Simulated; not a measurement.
# Li4Ga4S8, a composed functional: a self-consistent calculation at fixed positions

Program: an electronic-structure code (development build), plane waves with its own PAW datasets. The cell is a slab in vacuum. It was generated, and needn't be a real material.

## Input

Lengths are in Å, energies in eV and positions fractional. Keys for the starting density, mixing and convergence are left out.

```yaml
crystal:
  lattice:
    - [6.499678, 0.0, 0.0]
    - [0.081176, -10.60669, 0.0]
    - [0.0, 0.0, 21.40201813]
  atoms:
    - { symbol: Li, position: [0.131832, 0.964568, 0.48306149] }
    - { symbol: Li, position: [0.627919, 0.73375, 0.4557477] }
    - { symbol: Li, position: [0.642416, 0.399084, 0.5184933] }
    - { symbol: Li, position: [0.109652, 0.287519, 0.41829178] }
    - { symbol: Ga, position: [0.606158, 0.100448, 0.40014792] }
    - { symbol: Ga, position: [0.11542, 0.605014, 0.54581489] }
    - { symbol: Ga, position: [0.1302, 0.252321, 0.60178928] }
    - { symbol: Ga, position: [0.629636, 0.039189, 0.57403434] }
    - { symbol: S, position: [0.004641, 0.384325, 0.52851735] }
    - { symbol: S, position: [0.527555, 0.304003, 0.41432328] }
    - { symbol: S, position: [0.51728, 0.966079, 0.47669487] }
    - { symbol: S, position: [0.006644, 0.71524, 0.45841135] }
    - { symbol: S, position: [0.987859, 0.081814, 0.39715881] }
    - { symbol: S, position: [0.513554, 0.605111, 0.54321058] }
    - { symbol: S, position: [0.520661, 0.237506, 0.60284119] }
    - { symbol: S, position: [0.003473, 0.047957, 0.57819045] }
kpoints:
  mp_grid: { grid: [3, 2, 1], shift: [0.0, 0.5, 0.0] }
magnetization:
  spin_polarized: false
scf:
  occupations: { method: fermi_dirac }
  lower_state_search: "off"
hamiltonian:
  pseudopotentials: { kind: paw }
  xc: { exchange: r2scan, correlation: pbesol }
efield:
  axis: 3
  dipole_correction: true
basis:
  ecutwfc: 500
```

## Result

- Free energy: -23280.8497 eV per cell, -1455.0531 eV per atom (its zero depends on the PAW datasets)
- Energy extrapolated to zero smearing: -23280.7770 eV per cell
- Valence electrons: 112
- k-points at the start of the run: 3
- Spin: not polarised

Electrons near each atom are the smooth valence density's integral over a sphere (radii in Å: Li 1.40, Ga 1.40, S 1.32). The spheres may overlap, only waves up to 11 Å⁻¹ are summed, and the values aren't ionic charges.

| Atom | Electrons |
|---|---|
| Li 1 | 2.73 |
| Li 2 | 2.56 |
| Li 3 | 2.75 |
| Li 4 | 2.50 |
| Ga 5 | 11.96 |
| Ga 6 | 11.70 |
| Ga 7 | 11.81 |
| Ga 8 | 11.83 |
| S 9 | 5.33 |
| S 10 | 5.27 |
| S 11 | 5.39 |
| S 12 | 5.21 |
| S 13 | 5.23 |
| S 14 | 5.18 |
| S 15 | 5.22 |
| S 16 | 5.27 |

Long-wave Fourier components of the smooth valence density, as its integral over the cell times exp(-iG·r), in electrons:

| h k l | d, Å | Re | Im |
|---|---|---|---|
| 0 0 1 | 21.402 | -98.7 | 7.22 |
| 0 0 2 | 10.701 | 64.2 | -13.1 |
| 0 1 0 | 10.607 | 16.1 | -25.1 |
| 0 1 1 | 9.504 | -9.10 | 13.3 |
| 0 1 -1 | 9.504 | -14.9 | 23.5 |
| 0 1 2 | 7.533 | -2.68 | 6.86 |
| 0 1 -2 | 7.533 | 6.33 | -10.0 |
| 0 0 3 | 7.134 | -22.2 | 16.5 |
| 1 0 0 | 6.500 | -0.03 | 2.29 |
| 1 0 1 | 6.219 | 6.61 | 3.90 |
| 1 0 -1 | 6.219 | -7.65 | -7.38 |
| 0 1 3 | 5.920 | 14.0 | -26.3 |
| 0 1 -3 | 5.920 | 5.77 | -8.08 |
| 1 1 0 | 5.561 | -11.5 | 22.4 |

This state isn't known to be the ground state.
